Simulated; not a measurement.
# InCs2F6Mo, PBE with spin-orbit coupling: a self-consistent calculation at fixed positions

Program: an electronic-structure code (development build), plane waves with its own PAW datasets. The cell is a known structure type with other elements put in, then strained and with its atoms displaced. It was generated, and needn't be a real material.

## Input

Lengths are in Å, energies in eV and positions fractional. Keys for the starting density, mixing and convergence are left out.

```yaml
crystal:
  lattice:
    - [-0.003741, 4.668653, 4.641986]
    - [4.576201, 0.015238, 4.623007]
    - [4.63902, 4.712493, -0.047581]
  atoms:
    - { symbol: In, position: [0.504449, 0.501634, 0.491602] }
    - { symbol: Cs, position: [0.255046, 0.256253, 0.231204] }
    - { symbol: Cs, position: [0.736662, 0.750288, 0.748816] }
    - { symbol: F, position: [0.771228, 0.212015, 0.235774] }
    - { symbol: F, position: [0.223231, 0.765951, 0.215879] }
    - { symbol: F, position: [0.205601, 0.798656, 0.783344] }
    - { symbol: F, position: [0.781586, 0.225814, 0.780644] }
    - { symbol: F, position: [0.231098, 0.222255, 0.785624] }
    - { symbol: F, position: [0.793357, 0.78713, 0.20197] }
    - { symbol: Mo, position: [0.985694, 0.011681, 0.0012] }
kpoints:
  mp_grid: { grid: [4, 4, 4], shift: [0.0, 0.0, 0.5] }
magnetization:
  noncollinear: true
  spin_orbit: true
scf:
  occupations: { method: fermi_dirac }
hamiltonian:
  pseudopotentials: { kind: paw_fr }
  xc: pbe
basis:
  ecutwfc: 420
```

## Result

- Free energy: -26762.9233 eV per cell, -2676.2923 eV per atom (its zero depends on the PAW datasets)
- Energy extrapolated to zero smearing: -26762.7341 eV per cell
- Valence electrons: 87
- k-points at the start of the run: 32
- Spin: spinor wavefunctions, with every site's spin moment under 0.01 μB

Electrons near each atom are the smooth valence density's integral over a sphere (radii in Å: In 1.40, Cs 1.40, F 0.96, Mo 1.40). The spheres may overlap, only waves up to 11 Å⁻¹ are summed, and the values aren't ionic charges.

| Atom | Electrons |
|---|---|
| In 1 | 11.27 |
| Cs 2 | 6.69 |
| Cs 3 | 6.69 |
| F 4 | 6.72 |
| F 5 | 6.69 |
| F 6 | 6.72 |
| F 7 | 6.72 |
| F 8 | 6.69 |
| F 9 | 6.73 |
| Mo 10 | 13.02 |

Long-wave Fourier components of the smooth valence density, as its integral over the cell times exp(-iG·r), in electrons:

| h k l | d, Å | Re | Im |
|---|---|---|---|
| 0 0 1 | 5.428 | 9.36 | -0.54 |
| 1 0 0 | 5.361 | 7.49 | 1.17 |
| 1 1 1 | 5.354 | 8.85 | -0.16 |
| 0 1 0 | 5.330 | 8.19 | -0.83 |
| 1 0 1 | 4.683 | 23.3 | -0.15 |
| 1 1 0 | 4.656 | 23.4 | 1.59 |
| 0 1 1 | 4.609 | 23.5 | 0.78 |
| 0 1 -1 | 3.312 | 13.9 | -0.83 |
| 1 1 2 | 3.306 | 14.0 | 1.67 |
| 1 0 -1 | 3.299 | 14.1 | -0.66 |
| 2 1 1 | 3.292 | 13.8 | 3.45 |
| 1 -1 0 | 3.264 | 13.6 | 0.36 |
| 1 2 1 | 3.252 | 13.7 | 1.93 |
| 1 0 2 | 2.837 | -1.75 | -0.11 |

A later search on this cell and these settings reached a state 117 meV per atom lower, so the state above isn't the ground state.
